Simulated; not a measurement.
# In2Ru6Na2, r2SCAN: a self-consistent calculation at fixed positions

Program: an electronic-structure code (development build), plane waves with its own PAW datasets. The cell is a known structure type with other elements put in, at an estimated volume. It was generated, and needn't be a real material.

## Input

Lengths are in Å, energies in eV and positions fractional. Keys for the starting density, mixing and convergence are left out.

```yaml
crystal:
  lattice:
    - [2.94865, 5.107209, 0.0]
    - [-2.94865, 5.107209, 0.0]
    - [0.0, 0.0, 5.851585]
  atoms:
    - { symbol: In, position: [0.3333, 0.3334, 0.5] }
    - { symbol: In, position: [0.6666, 0.6667, 0.5] }
    - { symbol: Ru, position: [0.5, 0.5, 0.2422] }
    - { symbol: Ru, position: [0.5, 0.0, 0.2422] }
    - { symbol: Ru, position: [0.0, 0.5, 0.2422] }
    - { symbol: Ru, position: [0.0, 0.5, 0.7578] }
    - { symbol: Ru, position: [0.5, 0.0, 0.7578] }
    - { symbol: Ru, position: [0.5, 0.5, 0.7578] }
    - { symbol: Na, position: [0.0, 0.0, 0.0] }
    - { symbol: Na, position: [0.0, 0.0, 0.5] }
kpoints:
  mp_grid: { grid: [4, 4, 3], shift: [0.0, 0.0, 0.0] }
magnetization:
  spin_polarized: false
scf:
  occupations: { method: tetrahedron }
  lower_state_search: "off"
hamiltonian:
  pseudopotentials: { kind: paw }
  xc: r2scan
basis:
  ecutwfc: 500
```

## Result

- Free energy: -49523.9134 eV per cell, -4952.3913 eV per atom (its zero depends on the PAW datasets)
- Valence electrons: 140
- k-points at the start of the run: 14
- Spin: not polarised

Electrons near each atom are the smooth valence density's integral over a sphere (radii in Å: In 1.40, Ru 1.40, Na 1.40). The spheres may overlap, only waves up to 11 Å⁻¹ are summed, and the values aren't ionic charges.

| Atom | Electrons |
|---|---|
| In 1 | 13.23 |
| In 2 | 13.23 |
| Ru 3 | 15.35 |
| Ru 4 | 15.35 |
| Ru 5 | 15.35 |
| Ru 6 | 15.35 |
| Ru 7 | 15.35 |
| Ru 8 | 15.35 |
| Na 9 | 8.32 |
| Na 10 | 8.33 |

Long-wave Fourier components of the smooth valence density, as its integral over the cell times exp(-iG·r), in electrons:

| h k l | d, Å | Re | Im |
|---|---|---|---|
| 0 0 1 | 5.852 | -18.0 | 0.00 |
| 0 1 0 | 5.107 | -21.4 | 0.00 |
| 1 0 0 | 5.107 | -21.4 | 0.00 |
| 1 1 0 | 5.107 | -21.4 | 0.00 |
| 0 1 1 | 3.848 | 8.03 | 0.00 |
| 0 1 -1 | 3.848 | 8.03 | 0.00 |
| 1 0 1 | 3.848 | 8.03 | 0.00 |
| 1 0 -1 | 3.848 | 8.03 | 0.00 |
| 1 1 1 | 3.848 | 8.02 | 0.00 |
| 1 1 -1 | 3.848 | 8.02 | 0.00 |
| 1 -1 0 | 2.949 | 8.96 | 0.01 |
| 1 2 0 | 2.949 | 8.96 | 0.00 |
| 2 1 0 | 2.949 | 8.96 | 0.00 |
| 0 0 2 | 2.926 | -28.5 | 0.00 |

This state isn't known to be the ground state.
